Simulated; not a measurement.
# Zn2CaSe2, PBE: a self-consistent calculation at fixed positions

Program: an electronic-structure code (development build), plane waves with its own PAW datasets. The cell is a known structure type with other elements put in, at an estimated volume. It was generated, and needn't be a real material.

## Input

Lengths are in Å, energies in eV and positions fractional. Keys for the starting density, mixing and convergence are left out.

```yaml
crystal:
  lattice:
    - [4.410225, 0.0, 0.0]
    - [-2.205112, 3.819368, 0.0]
    - [0.0, 0.0, 7.412276]
  atoms:
    - { symbol: Zn, position: [0.3333, 0.6667, 0.6307] }
    - { symbol: Zn, position: [0.6667, 0.3333, 0.3693] }
    - { symbol: Ca, position: [0.0, 0.0, 0.0] }
    - { symbol: Se, position: [0.3333, 0.6667, 0.2571] }
    - { symbol: Se, position: [0.6667, 0.3333, 0.7429] }
kpoints:
  mp_grid: { grid: [5, 5, 3], shift: [0.0, 0.0, 0.5] }
magnetization:
  spin_polarized: false
scf:
  occupations: { method: fermi_dirac }
  lower_state_search: "off"
hamiltonian:
  pseudopotentials: { kind: paw }
  xc: pbe
basis:
  ecutwfc: 420
```

## Result

- Free energy: -19395.8425 eV per cell, -3879.1685 eV per atom (its zero depends on the PAW datasets)
- Energy extrapolated to zero smearing: -19395.7895 eV per cell
- Valence electrons: 66
- k-points at the start of the run: 24
- Spin: not polarised

Electrons near each atom are the smooth valence density's integral over a sphere (radii in Å: Zn 1.40, Ca 1.40, Se 1.40). The spheres may overlap, only waves up to 11 Å⁻¹ are summed, and the values aren't ionic charges.

| Atom | Electrons |
|---|---|
| Zn 1 | 11.07 |
| Zn 2 | 11.07 |
| Ca 3 | 8.40 |
| Se 4 | 14.98 |
| Se 5 | 14.98 |

Long-wave Fourier components of the smooth valence density, as its integral over the cell times exp(-iG·r), in electrons:

| h k l | d, Å | Re | Im |
|---|---|---|---|
| 0 0 1 | 7.412 | -7.80 | 0.00 |
| 0 1 0 | 3.819 | -15.2 | 0.00 |
| 1 0 0 | 3.819 | -15.2 | 0.00 |
| 1 -1 0 | 3.819 | -15.3 | 0.00 |
| 0 0 2 | 3.706 | -19.4 | 0.00 |
| 0 1 1 | 3.395 | 21.6 | 0.00 |
| 0 1 -1 | 3.395 | 3.79 | 0.00 |
| 1 0 1 | 3.395 | 3.79 | 0.00 |
| 1 0 -1 | 3.395 | 21.6 | 0.00 |
| 1 -1 1 | 3.395 | 21.6 | 0.00 |
| 1 -1 -1 | 3.395 | 3.80 | 0.00 |
| 0 1 2 | 2.660 | 27.6 | 0.00 |
| 0 1 -2 | 2.660 | 3.52 | 0.00 |
| 1 0 2 | 2.660 | 3.52 | 0.00 |

This state isn't known to be the ground state.
